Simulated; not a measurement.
# Zr2N2Br2Ge, PBE: a self-consistent calculation at fixed positions

Program: an electronic-structure code (development build), plane waves with its own PAW datasets. The cell is a crystal's, with a point defect. It was generated, and needn't be a real material.

## Input

Lengths are in Å, energies in eV and positions fractional. Keys for the starting density, mixing and convergence are left out.

```yaml
crystal:
  lattice:
    - [4.176561, -0.00021, -0.011304]
    - [-0.000183, 3.670599, 0.015436]
    - [-0.023897, 0.037505, 8.831469]
  atoms:
    - { symbol: Zr, position: [0.993253, 0.491966, 0.096154] }
    - { symbol: Zr, position: [0.510115, 0.017647, 0.91136] }
    - { symbol: "N", position: [0.00317, 0.983699, 0.964253] }
    - { symbol: "N", position: [0.493761, 0.499158, 0.039342] }
    - { symbol: Br, position: [0.961702, 0.996239, 0.347726] }
    - { symbol: Br, position: [0.489537, 0.498161, 0.649518] }
    - { symbol: Ge, position: [0.403556, 0.463243, 0.341545] }
kpoints:
  mp_grid: { grid: [4, 5, 2], shift: [0.0, 0.5, 0.5] }
magnetization:
  spin_polarized: false
scf:
  occupations: { method: fermi_dirac }
  lower_state_search: "off"
hamiltonian:
  pseudopotentials: { kind: paw }
  xc: pbe
basis:
  ecutwfc: 420
```

## Result

- Free energy: -19002.9393 eV per cell, -2714.7056 eV per atom (its zero depends on the PAW datasets)
- Energy extrapolated to zero smearing: -19002.8834 eV per cell
- Valence electrons: 62
- k-points at the start of the run: 20
- Spin: not polarised

Electrons near each atom are the smooth valence density's integral over a sphere (radii in Å: Zr 1.40, N 1.02, Br 1.40, Ge 1.40). The spheres may overlap, only waves up to 11 Å⁻¹ are summed, and the values aren't ionic charges.

| Atom | Electrons |
|---|---|
| Zr 1 | 10.40 |
| Zr 2 | 10.28 |
| N 3 | 5.00 |
| N 4 | 5.01 |
| Br 5 | 6.21 |
| Br 6 | 6.09 |
| Ge 7 | 12.85 |

Long-wave Fourier components of the smooth valence density, as its integral over the cell times exp(-iG·r), in electrons:

| h k l | d, Å | Re | Im |
|---|---|---|---|
| 0 0 1 | 8.831 | 12.9 | -11.7 |
| 0 0 2 | 4.416 | 6.63 | 9.75 |
| 1 0 0 | 4.176 | -9.32 | -5.05 |
| 1 0 -1 | 3.784 | 9.16 | 8.39 |
| 1 0 1 | 3.768 | 0.57 | -1.68 |
| 0 1 0 | 3.671 | -10.7 | -3.17 |
| 0 1 1 | 3.400 | 3.84 | 12.6 |
| 0 1 -1 | 3.379 | 7.37 | -11.2 |
| 1 0 -2 | 3.042 | -1.31 | 11.9 |
| 1 0 2 | 3.026 | 6.72 | -7.34 |
| 0 0 3 | 2.944 | 18.2 | -1.23 |
| 0 1 2 | 2.834 | 6.27 | 10.4 |
| 0 1 -2 | 2.811 | 2.30 | -8.73 |
| 1 -1 0 | 2.757 | 9.09 | 3.52 |

This state isn't known to be the ground state.
